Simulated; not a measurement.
# MnSe, r2SCAN: a self-consistent calculation at fixed positions

Program: an electronic-structure code (development build), plane waves with its own PAW datasets. The cell is a known structure type with other elements put in, then strained and with its atoms displaced. It was generated, and needn't be a real material.

## Input

Lengths are in Å, energies in eV and positions fractional. Keys for the starting density, mixing and convergence are left out.

```yaml
crystal:
  lattice:
    - [-0.109457, 2.619667, 2.586098]
    - [2.599018, -0.06811, 2.54475]
    - [2.661909, 2.64121, -0.131]
  atoms:
    - { symbol: Mn, position: [0.981674, 0.013407, 0.980735] }
    - { symbol: Se, position: [0.27599, 0.181089, 0.251784] }
kpoints:
  mp_grid: { grid: [6, 6, 6], shift: [0.5, 0.0, 0.5] }
magnetization:
  spin_polarized: false
scf:
  occupations: { method: fermi_dirac, width: 0.0134 }
  lower_state_search: "off"
hamiltonian:
  pseudopotentials: { kind: paw }
  xc: r2scan
basis:
  ecutwfc: 500
```

## Result

- Free energy: -9381.2339 eV per cell, -4690.6170 eV per atom (its zero depends on the PAW datasets)
- Energy extrapolated to zero smearing: -9381.2334 eV per cell
- Valence electrons: 31
- k-points at the start of the run: 108
- Spin: not polarised

Electrons near each atom are the smooth valence density's integral over a sphere (radii in Å: Mn 1.40, Se 1.40). The spheres may overlap, only waves up to 11 Å⁻¹ are summed, and the values aren't ionic charges.

| Atom | Electrons |
|---|---|
| Mn 1 | 14.91 |
| Se 2 | 15.53 |

Long-wave Fourier components of the smooth valence density, as its integral over the cell times exp(-iG·r), in electrons:

| h k l | d, Å | Re | Im |
|---|---|---|---|
| 0 0 1 | 3.154 | 10.5 | -9.96 |
| 1 0 0 | 3.119 | 8.77 | -9.79 |
| 0 1 0 | 3.055 | 15.1 | -10.9 |
| 1 1 1 | 2.952 | 7.44 | 12.0 |
| 0 1 1 | 2.681 | 0.52 | -3.79 |
| 1 0 1 | 2.663 | -0.47 | 3.97 |
| 1 1 0 | 2.626 | 0.01 | -2.35 |
| 1 0 -1 | 1.940 | 14.7 | -1.18 |
| 1 -1 0 | 1.907 | 13.2 | -2.75 |
| 0 1 -1 | 1.903 | 13.7 | 1.72 |
| 1 1 2 | 1.871 | 13.7 | 3.66 |
| 2 1 1 | 1.838 | 13.7 | 2.48 |
| 1 2 1 | 1.817 | 12.2 | 4.96 |
| 1 -1 -1 | 1.646 | 9.45 | 5.66 |

This state isn't known to be the ground state.
